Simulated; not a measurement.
# SrO6GeTe, r2SCAN: a self-consistent calculation at fixed positions

Program: an electronic-structure code (development build), plane waves with its own PAW datasets. The cell matches entry 1522217 of the Crystallography Open Database, at 0.985 times its volume per atom.

## Input

Lengths are in Å, energies in eV and positions fractional. Keys for the starting density, mixing and convergence are left out.

```yaml
crystal:
  lattice:
    - [2.520161, 4.365047, 0.0]
    - [-2.520161, 4.365047, 0.0]
    - [0.0, 0.0, 5.37691]
  atoms:
    - { symbol: Sr, position: [0.0, 0.0, 0.0] }
    - { symbol: O, position: [0.38, 0.625, 0.3111] }
    - { symbol: O, position: [0.995, 0.38, 0.3111] }
    - { symbol: O, position: [0.625, 0.995, 0.3111] }
    - { symbol: O, position: [0.995, 0.625, 0.6889] }
    - { symbol: O, position: [0.625, 0.38, 0.6889] }
    - { symbol: O, position: [0.38, 0.995, 0.6889] }
    - { symbol: Ge, position: [0.6667, 0.6666, 0.5] }
    - { symbol: Te, position: [0.3333, 0.3334, 0.5] }
kpoints:
  mp_grid: { grid: [4, 4, 4], shift: [0.0, 0.0, 0.0] }
magnetization:
  spin_polarized: false
scf:
  occupations: { method: cold, width: 0.115 }
  lower_state_search: "off"
hamiltonian:
  pseudopotentials: { kind: paw }
  xc: r2scan
basis:
  ecutwfc: 500
```

## Result

- Free energy: -18266.2282 eV per cell, -2029.5809 eV per atom (its zero depends on the PAW datasets)
- Energy extrapolated to zero smearing: -18266.2282 eV per cell
- Valence electrons: 76
- k-points at the start of the run: 24
- Spin: not polarised

Electrons near each atom are the smooth valence density's integral over a sphere (radii in Å: Sr 1.40, O 0.95, Ge 1.40, Te 1.40). The spheres may overlap, only waves up to 11 Å⁻¹ are summed, and the values aren't ionic charges.

| Atom | Electrons |
|---|---|
| Sr 1 | 7.99 |
| O 2 | 5.87 |
| O 3 | 5.87 |
| O 4 | 5.87 |
| O 5 | 5.87 |
| O 6 | 5.87 |
| O 7 | 5.87 |
| Ge 8 | 14.89 |
| Te 9 | 15.64 |

Long-wave Fourier components of the smooth valence density, as its integral over the cell times exp(-iG·r), in electrons:

| h k l | d, Å | Re | Im |
|---|---|---|---|
| 0 0 1 | 5.377 | -29.9 | 0.00 |
| 1 1 0 | 4.365 | -9.45 | -0.16 |
| 1 0 0 | 4.365 | -9.45 | 0.16 |
| 0 1 0 | 4.365 | -9.46 | 0.16 |
| 1 1 1 | 3.389 | 16.9 | 0.25 |
| 1 1 -1 | 3.389 | 16.9 | 0.25 |
| 1 0 1 | 3.389 | 16.9 | -0.25 |
| 1 0 -1 | 3.389 | 16.9 | -0.25 |
| 0 1 1 | 3.389 | 16.9 | -0.25 |
| 0 1 -1 | 3.389 | 16.9 | -0.25 |
| 0 0 2 | 2.688 | 3.21 | 0.00 |
| 2 1 0 | 2.520 | 8.87 | 0.00 |
| 1 2 0 | 2.520 | 8.87 | 0.00 |
| 1 -1 0 | 2.520 | 8.87 | 0.00 |

This state isn't known to be the ground state.
